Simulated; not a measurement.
# PdV3N, a composed functional: a self-consistent calculation at fixed positions

Program: an electronic-structure code (development build), plane waves with its own PAW datasets. The cell is a known structure type with other elements put in, then strained and with its atoms displaced. It was generated, and needn't be a real material.

## Input

Lengths are in Å, energies in eV and positions fractional. Keys for the starting density, mixing and convergence are left out.

```yaml
crystal:
  lattice:
    - [3.997571, -0.030741, 0.169888]
    - [-0.030741, 3.913464, -0.215024]
    - [0.169888, -0.215024, 3.878373]
  atoms:
    - { symbol: Pd, position: [0.031805, 0.014706, 0.968053] }
    - { symbol: V, position: [0.011255, 0.511531, 0.484695] }
    - { symbol: V, position: [0.517688, 0.960859, 0.538123] }
    - { symbol: V, position: [0.531478, 0.517315, 0.014099] }
    - { symbol: "N", position: [0.502912, 0.499231, 0.475786] }
kpoints:
  mp_grid: { grid: [5, 5, 5], shift: [0.5, 0.5, 0.0] }
magnetization:
  spin_polarized: false
scf:
  occupations: { method: fermi_dirac, width: 0.0973 }
  lower_state_search: "off"
hamiltonian:
  pseudopotentials: { kind: paw }
  xc: { exchange: r2scan, correlation: pbesol }
basis:
  ecutwfc: 500
```

## Result

- Free energy: -16144.0279 eV per cell, -3228.8056 eV per atom (its zero depends on the PAW datasets)
- Energy extrapolated to zero smearing: -16143.9431 eV per cell
- Valence electrons: 62
- k-points at the start of the run: 63
- Spin: not polarised

Electrons near each atom are the smooth valence density's integral over a sphere (radii in Å: Pd 1.40, V 1.40, N 1.02). The spheres may overlap, only waves up to 11 Å⁻¹ are summed, and the values aren't ionic charges.

| Atom | Electrons |
|---|---|
| Pd 1 | 17.59 |
| V 2 | 12.67 |
| V 3 | 12.95 |
| V 4 | 12.93 |
| N 5 | 5.40 |

Long-wave Fourier components of the smooth valence density, as its integral over the cell times exp(-iG·r), in electrons:

| h k l | d, Å | Re | Im |
|---|---|---|---|
| 1 0 0 | 3.986 | 0.02 | -0.34 |
| 0 1 0 | 3.895 | -0.19 | 2.92 |
| 0 0 1 | 3.850 | 0.15 | 2.66 |
| 0 1 -1 | 2.901 | 6.78 | -8.84 |
| 1 0 1 | 2.895 | 6.26 | -0.21 |
| 1 -1 0 | 2.798 | 6.72 | 0.82 |
| 1 1 0 | 2.774 | 5.57 | -5.53 |
| 1 0 -1 | 2.659 | 5.22 | -1.60 |
| 0 1 1 | 2.600 | 5.89 | 3.16 |
| 1 -1 1 | 2.428 | 26.3 | -3.99 |
| 1 1 -1 | 2.271 | 23.9 | -4.27 |
| 1 1 1 | 2.231 | 24.7 | -4.57 |
| 1 -1 -1 | 2.128 | 23.4 | -3.31 |
| 2 0 0 | 1.993 | 25.2 | -7.16 |

This state isn't known to be the ground state.
